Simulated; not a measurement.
# YCl6LiCs2, PBE: a self-consistent calculation at fixed positions

Program: an electronic-structure code (development build), plane waves with its own PAW datasets. The cell matches entry 4344486 of the Crystallography Open Database, at 0.985 times its volume per atom.

## Input

Lengths are in Å, energies in eV and positions fractional. Keys for the starting density, mixing and convergence are left out.

```yaml
crystal:
  lattice:
    - [0.0, 5.216065, 5.216065]
    - [5.216065, 0.0, 5.216065]
    - [5.216065, 5.216065, 0.0]
  atoms:
    - { symbol: "Y", position: [0.0, 0.0, 0.0] }
    - { symbol: Cl, position: [0.74954, 0.25046, 0.25046] }
    - { symbol: Cl, position: [0.25046, 0.74954, 0.25046] }
    - { symbol: Cl, position: [0.25046, 0.74954, 0.74954] }
    - { symbol: Cl, position: [0.74954, 0.25046, 0.74954] }
    - { symbol: Cl, position: [0.25046, 0.25046, 0.74954] }
    - { symbol: Cl, position: [0.74954, 0.74954, 0.25046] }
    - { symbol: Li, position: [0.5, 0.5, 0.5] }
    - { symbol: Cs, position: [0.25, 0.25, 0.25] }
    - { symbol: Cs, position: [0.75, 0.75, 0.75] }
kpoints:
  mp_grid: { grid: [3, 3, 3], shift: [0.0, 0.0, 0.0] }
magnetization:
  spin_polarized: false
scf:
  occupations: { method: fermi_dirac }
  lower_state_search: "off"
hamiltonian:
  pseudopotentials: { kind: paw }
  xc: pbe
basis:
  ecutwfc: 420
```

## Result

- Free energy: -21893.3177 eV per cell, -2189.3318 eV per atom (its zero depends on the PAW datasets)
- Energy extrapolated to zero smearing: -21893.3177 eV per cell
- Valence electrons: 74
- k-points at the start of the run: 4
- Spin: not polarised

Electrons near each atom are the smooth valence density's integral over a sphere (radii in Å: Y 1.40, Cl 1.28, Li 1.40, Cs 1.40). The spheres may overlap, only waves up to 11 Å⁻¹ are summed, and the values aren't ionic charges.

| Atom | Electrons |
|---|---|
| Y 1 | 8.87 |
| Cl 2 | 6.26 |
| Cl 3 | 6.26 |
| Cl 4 | 6.26 |
| Cl 5 | 6.26 |
| Cl 6 | 6.26 |
| Cl 7 | 6.26 |
| Li 8 | 2.54 |
| Cs 9 | 6.69 |
| Cs 10 | 6.69 |

Long-wave Fourier components of the smooth valence density, as its integral over the cell times exp(-iG·r), in electrons:

| h k l | d, Å | Re | Im |
|---|---|---|---|
| 0 0 1 | 6.023 | 6.10 | 0.00 |
| 0 1 0 | 6.023 | 6.10 | 0.00 |
| 1 0 0 | 6.023 | 6.10 | 0.00 |
| 1 1 1 | 6.023 | 6.10 | 0.00 |
| 0 1 1 | 5.216 | 9.71 | 0.00 |
| 1 0 1 | 5.216 | 9.71 | 0.00 |
| 1 1 0 | 5.216 | 9.71 | 0.00 |
| 0 1 -1 | 3.688 | 7.71 | 0.00 |
| 1 0 -1 | 3.688 | 7.71 | 0.00 |
| 1 1 2 | 3.688 | 7.71 | 0.00 |
| 1 2 1 | 3.688 | 7.71 | 0.00 |
| 1 -1 0 | 3.688 | 7.71 | 0.00 |
| 2 1 1 | 3.688 | 7.71 | 0.00 |
| 1 2 2 | 3.145 | 3.66 | 0.00 |

This state isn't known to be the ground state.
